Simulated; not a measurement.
# Pd8Pb4Os4, r2SCAN: a self-consistent calculation at fixed positions

Program: an electronic-structure code (development build), plane waves with its own PAW datasets. The cell is a known structure type with other elements put in, then strained and with its atoms displaced. It was generated, and needn't be a real material.

## Input

Lengths are in Å, energies in eV and positions fractional. Keys for the starting density, mixing and convergence are left out.

```yaml
crystal:
  lattice:
    - [3.270336, 3.829577, -0.113896]
    - [3.350632, -3.895713, -0.012653]
    - [0.186461, 0.122865, -9.328666]
  atoms:
    - { symbol: Pd, position: [0.065929, 0.093676, 0.726196] }
    - { symbol: Pd, position: [0.918243, 0.900082, 0.225577] }
    - { symbol: Pd, position: [0.672646, 0.703644, 0.743559] }
    - { symbol: Pd, position: [0.330101, 0.319938, 0.240801] }
    - { symbol: Pd, position: [0.353831, 0.858616, 0.566355] }
    - { symbol: Pd, position: [0.629078, 0.138895, 0.066529] }
    - { symbol: Pd, position: [0.132802, 0.627465, 0.057166] }
    - { symbol: Pd, position: [0.867921, 0.388749, 0.55025] }
    - { symbol: Pb, position: [0.138217, 0.117598, 0.003369] }
    - { symbol: Pb, position: [0.885775, 0.882223, 0.502046] }
    - { symbol: Pb, position: [0.635828, 0.63127, 0.003015] }
    - { symbol: Pb, position: [0.348822, 0.352362, 0.518106] }
    - { symbol: Os, position: [0.406454, 0.839945, 0.289247] }
    - { symbol: Os, position: [0.600722, 0.149422, 0.796133] }
    - { symbol: Os, position: [0.150047, 0.601727, 0.782027] }
    - { symbol: Os, position: [0.843318, 0.39579, 0.295049] }
kpoints:
  mp_grid: { grid: [4, 4, 2], shift: [0.0, 0.0, 0.0] }
magnetization:
  spin_polarized: false
scf:
  occupations: { method: fermi_dirac, width: 0.0101 }
  lower_state_search: "off"
hamiltonian:
  pseudopotentials: { kind: paw }
  xc: r2scan
basis:
  ecutwfc: 500
```

## Result

- Free energy: -149142.6656 eV per cell, -9321.4166 eV per atom (its zero depends on the PAW datasets)
- Energy extrapolated to zero smearing: -149142.6629 eV per cell
- Valence electrons: 264
- k-points at the start of the run: 20
- Spin: not polarised

Electrons near each atom are the smooth valence density's integral over a sphere (radii in Å: Pd 1.40, Pb 1.40, Os 1.40). The spheres may overlap, only waves up to 11 Å⁻¹ are summed, and the values aren't ionic charges.

| Atom | Electrons |
|---|---|
| Pd 1 | 18.09 |
| Pd 2 | 18.01 |
| Pd 3 | 18.05 |
| Pd 4 | 17.91 |
| Pd 5 | 18.06 |
| Pd 6 | 18.01 |
| Pd 7 | 17.98 |
| Pd 8 | 18.05 |
| Pb 9 | 12.56 |
| Pb 10 | 12.59 |
| Pb 11 | 12.49 |
| Pb 12 | 12.51 |
| Os 13 | 14.88 |
| Os 14 | 14.97 |
| Os 15 | 14.96 |
| Os 16 | 14.96 |

Long-wave Fourier components of the smooth valence density, as its integral over the cell times exp(-iG·r), in electrons:

| h k l | d, Å | Re | Im |
|---|---|---|---|
| 0 0 1 | 9.321 | -0.37 | 0.54 |
| 0 1 0 | 5.077 | 7.39 | 2.22 |
| 1 0 0 | 4.972 | 8.80 | -0.66 |
| 0 0 2 | 4.660 | -16.8 | -31.4 |
| 0 1 1 | 4.483 | -5.77 | 1.43 |
| 1 0 1 | 4.475 | -8.29 | 2.34 |
| 0 1 -1 | 4.435 | 8.65 | -2.56 |
| 1 0 -1 | 4.304 | 0.02 | -0.37 |
| 1 -1 0 | 3.861 | -5.71 | -0.58 |
| 1 -1 1 | 3.602 | -5.20 | -0.39 |
| 1 -1 -1 | 3.534 | 6.41 | -1.22 |
| 1 0 2 | 3.483 | -6.63 | -8.67 |
| 0 1 2 | 3.455 | -7.20 | -8.69 |
| 0 1 -2 | 3.412 | -9.36 | 4.31 |

This state isn't known to be the ground state.
